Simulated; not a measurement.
# NB2SiCH5F2, a composed functional: a self-consistent calculation at fixed positions

Program: an electronic-structure code (development build), plane waves with its own PAW datasets. The system is an isolated atom, molecule or cluster in a periodic box.

## Input

Lengths are in Å, energies in eV and positions fractional. Keys for the starting density, mixing and convergence are left out.

```yaml
crystal:
  lattice:
    - [13.886759, 0.0, 0.0]
    - [0.0, 14.181055, 0.0]
    - [0.0, 0.0, 16.879257]
  atoms:
    - { symbol: "N", position: [0.454984026, 0.39183926, 0.344198592] }
    - { symbol: B, position: [0.427270533, 0.421217137, 0.423563635] }
    - { symbol: Si, position: [0.491859606, 0.530554417, 0.470186498] }
    - { symbol: B, position: [0.537770288, 0.519409284, 0.571788083] }
    - { symbol: C, position: [0.576677894, 0.510847839, 0.644138221] }
    - { symbol: H, position: [0.470045, 0.443376317, 0.306570106] }
    - { symbol: H, position: [0.532998656, 0.364900607, 0.35141401] }
    - { symbol: H, position: [0.372633787, 0.370448022, 0.452779247] }
    - { symbol: F, position: [0.476391341, 0.635099393, 0.421182193] }
    - { symbol: H, position: [0.522528846, 0.535685575, 0.693429894] }
    - { symbol: F, position: [0.618195108, 0.435009937, 0.65846296] }
    - { symbol: H, position: [0.627366213, 0.580993918, 0.656218504] }
kpoints:
  mp_grid: { grid: [1, 1, 1], shift: [0.0, 0.0, 0.0] }
magnetization:
  spin_polarized: false
scf:
  occupations: { method: fixed }
  lower_state_search: "off"
hamiltonian:
  pseudopotentials: { kind: paw }
  xc: { exchange: rpw86, correlation: lyp }
basis:
  ecutwfc: 420
```

## Result

- Free energy: -3317.6602 eV per cell, -276.4717 eV per atom (its zero depends on the PAW datasets)
- Valence electrons: 38
- k-points at the start of the run: 1
- Spin: not polarised

Electrons near each atom are the smooth valence density's integral over a sphere (radii in Å: N 1.02, B 1.15, Si 1.40, C 1.06, H 0.66, F 0.96). The spheres may overlap, only waves up to 11 Å⁻¹ are summed, and the values aren't ionic charges.

| Atom | Electrons |
|---|---|
| N 1 | 5.34 |
| B 2 | 3.52 |
| Si 3 | 4.28 |
| B 4 | 3.44 |
| C 5 | 5.45 |
| H 6 | 1.02 |
| H 7 | 0.74 |
| H 8 | 0.83 |
| F 9 | 6.69 |
| H 10 | 0.78 |
| F 11 | 6.97 |
| H 12 | 0.71 |

Long-wave Fourier components of the smooth valence density, as its integral over the cell times exp(-iG·r), in electrons:

| h k l | d, Å | Re | Im |
|---|---|---|---|
| 0 0 1 | 16.879 | -26.8 | 0.37 |
| 0 1 0 | 14.181 | -31.6 | -1.81 |
| 1 0 0 | 13.887 | -33.4 | 3.30 |
| 0 1 1 | 10.858 | 21.9 | -2.89 |
| 0 1 -1 | 10.858 | 22.4 | 1.98 |
| 1 0 1 | 10.724 | 15.1 | 0.29 |
| 1 0 -1 | 10.724 | 32.6 | -2.31 |
| 1 1 0 | 9.922 | 27.9 | -3.06 |
| 1 -1 0 | 9.922 | 27.4 | -4.56 |
| 1 1 1 | 8.553 | -11.5 | 5.38 |
| 1 1 -1 | 8.553 | -27.7 | -0.04 |
| 1 -1 1 | 8.553 | -12.4 | -0.68 |
| 1 -1 -1 | 8.553 | -26.8 | 1.57 |
| 0 0 2 | 8.440 | 3.45 | 2.25 |

This state isn't known to be the ground state.
